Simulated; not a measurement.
# Os4N8, a composed functional: a self-consistent calculation at fixed positions

Program: an electronic-structure code (development build), plane waves with its own PAW datasets. The cell is a known structure type with other elements put in, at an estimated volume. It was generated, and needn't be a real material.

## Input

Lengths are in Å, energies in eV and positions fractional. Keys for the starting density, mixing and convergence are left out.

```yaml
crystal:
  lattice:
    - [3.634073, 0.0, 0.0]
    - [0.0, 6.422327, 0.0]
    - [-1.816174, 0.0, 4.615354]
  atoms:
    - { symbol: Os, position: [0.3549, 0.34041, 0.19965] }
    - { symbol: Os, position: [0.6451, 0.84041, 0.30035] }
    - { symbol: Os, position: [0.6451, 0.65959, 0.80035] }
    - { symbol: Os, position: [0.3549, 0.15959, 0.69965] }
    - { symbol: "N", position: [0.194, 0.038, 0.0311] }
    - { symbol: "N", position: [0.806, 0.538, 0.4689] }
    - { symbol: "N", position: [0.806, 0.962, 0.9689] }
    - { symbol: "N", position: [0.194, 0.462, 0.5311] }
    - { symbol: "N", position: [0.259, 0.6381, 0.024] }
    - { symbol: "N", position: [0.741, 0.1381, 0.476] }
    - { symbol: "N", position: [0.741, 0.3619, 0.976] }
    - { symbol: "N", position: [0.259, 0.8619, 0.524] }
kpoints:
  mp_grid: { grid: [5, 3, 4], shift: [0.0, 0.5, 0.0] }
magnetization:
  spin_polarized: false
scf:
  occupations: { method: fermi_dirac }
  lower_state_search: "off"
hamiltonian:
  pseudopotentials: { kind: paw }
  xc:
    exchange: { pbe: { weight: 1.0, kappa: 0.662, mu: 0.1317 } }
    correlation: { pbe: { weight: 1.0, beta: 0.0605 } }
basis:
  ecutwfc: 420
```

## Result

- Free energy: -48022.2904 eV per cell, -4001.8575 eV per atom (its zero depends on the PAW datasets)
- Energy extrapolated to zero smearing: -48022.1819 eV per cell
- Valence electrons: 104
- k-points at the start of the run: 22
- Spin: not polarised

Electrons near each atom are the smooth valence density's integral over a sphere (radii in Å: Os 1.40, N 1.02). The spheres may overlap, only waves up to 11 Å⁻¹ are summed, and the values aren't ionic charges.

| Atom | Electrons |
|---|---|
| Os 1 | 15.47 |
| Os 2 | 15.47 |
| Os 3 | 15.47 |
| Os 4 | 15.47 |
| N 5 | 5.21 |
| N 6 | 5.21 |
| N 7 | 5.21 |
| N 8 | 5.21 |
| N 9 | 5.00 |
| N 10 | 5.00 |
| N 11 | 5.00 |
| N 12 | 5.00 |

Long-wave Fourier components of the smooth valence density, as its integral over the cell times exp(-iG·r), in electrons:

| h k l | d, Å | Re | Im |
|---|---|---|---|
| 0 1 1 | 3.748 | -2.67 | 0.00 |
| 0 1 -1 | 3.748 | -2.67 | 0.00 |
| 1 0 0 | 3.382 | -20.5 | 0.00 |
| 0 2 0 | 3.211 | -6.27 | 0.00 |
| 1 1 0 | 2.992 | -16.7 | 0.00 |
| 1 -1 0 | 2.992 | 16.7 | 0.00 |
| 1 1 -1 | 2.992 | -5.07 | 0.00 |
| 1 -1 -1 | 2.992 | -5.07 | 0.00 |
| 0 2 1 | 2.636 | 23.9 | 0.00 |
| 0 2 -1 | 2.636 | -23.9 | 0.00 |
| 1 0 -2 | 2.348 | 34.6 | 0.00 |
| 1 2 0 | 2.329 | 9.74 | 0.00 |
| 1 -2 0 | 2.329 | 9.74 | 0.00 |
| 1 2 -1 | 2.328 | 5.74 | 0.00 |

This state isn't known to be the ground state.
